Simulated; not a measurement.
# Pb2Ti2O6, PBE +U: a self-consistent calculation at fixed positions

Program: an electronic-structure code (development build), plane waves with its own PAW datasets. The cell matches entry 2107521 of the Crystallography Open Database, at 1.020 times its volume per atom.

## Input

Lengths are in Å, energies in eV and positions fractional. Keys for the starting density, mixing and convergence are left out.

```yaml
crystal:
  lattice:
    - [3.92527064, 0.0, 0.0]
    - [0.0, 7.85054128, 0.0]
    - [0.0, 0.0, 4.17764686]
  atoms:
    - { symbol: Pb, position: [0.0, 0.0, 0.0] }
    - { symbol: Pb, position: [0.0, 0.5, 0.0] }
    - { symbol: Ti, position: [0.5, 0.25, 0.5382] }
    - { symbol: Ti, position: [0.5, 0.75, 0.5382] }
    - { symbol: O, position: [0.5, 0.25, 0.113] }
    - { symbol: O, position: [0.5, 0.75, 0.113] }
    - { symbol: O, position: [0.5, 0.0, 0.615] }
    - { symbol: O, position: [0.5, 0.5, 0.615] }
    - { symbol: O, position: [0.0, 0.25, 0.615] }
    - { symbol: O, position: [0.0, 0.75, 0.615] }
kpoints:
  mp_grid: { grid: [5, 3, 4], shift: [0.0, 0.5, 0.0] }
magnetization:
  spin_polarized: false
scf:
  occupations: { method: fermi_dirac }
hamiltonian:
  pseudopotentials: { kind: paw }
  xc: pbe
  hubbard:
    projectors: all-electron-ortho-atomic
    sites: [{ species: Ti, l: d, u: 5.7, j: 0.55 }]
basis:
  ecutwfc: 420
```

## Result

- Free energy: -32216.1996 eV per cell, -3221.6200 eV per atom (its zero depends on the PAW datasets)
- Energy extrapolated to zero smearing: -32216.1996 eV per cell
- Valence electrons: 88
- k-points at the start of the run: 18
- Spin: not polarised

Electrons near each atom are the smooth valence density's integral over a sphere (radii in Å: Pb 1.40, Ti 1.40, O 0.95). The spheres may overlap, only waves up to 11 Å⁻¹ are summed, and the values aren't ionic charges.

| Atom | Electrons |
|---|---|
| Pb 1 | 11.83 |
| Pb 2 | 11.83 |
| Ti 3 | 11.83 |
| Ti 4 | 11.83 |
| O 5 | 5.72 |
| O 6 | 5.72 |
| O 7 | 5.72 |
| O 8 | 5.72 |
| O 9 | 5.72 |
| O 10 | 5.72 |

Eigenvalues of the Hubbard occupation matrices (for one spin):

- Ti 3 3d: 0.13 0.18 0.18 0.28 0.29
- Ti 4 3d: 0.13 0.18 0.18 0.28 0.29

Long-wave Fourier components of the smooth valence density, as its integral over the cell times exp(-iG·r), in electrons:

| h k l | d, Å | Re | Im |
|---|---|---|---|
| 0 0 1 | 4.178 | -5.38 | 11.1 |
| 0 2 0 | 3.925 | -8.51 | 0.00 |
| 1 0 0 | 3.925 | -8.51 | 0.00 |
| 0 2 1 | 2.861 | 20.8 | 2.47 |
| 0 2 -1 | 2.861 | 20.8 | -2.47 |
| 1 0 1 | 2.861 | 20.8 | 2.47 |
| 1 0 -1 | 2.861 | 20.8 | -2.47 |
| 1 2 0 | 2.776 | 18.4 | 0.00 |
| 1 -2 0 | 2.776 | 18.4 | 0.00 |
| 1 2 1 | 2.312 | 16.4 | -11.8 |
| 1 2 -1 | 2.312 | 16.4 | 11.8 |
| 1 -2 1 | 2.312 | 16.4 | -11.8 |
| 1 -2 -1 | 2.312 | 16.4 | 11.8 |
| 0 0 2 | 2.089 | 20.6 | -23.9 |

This state isn't known to be the ground state.
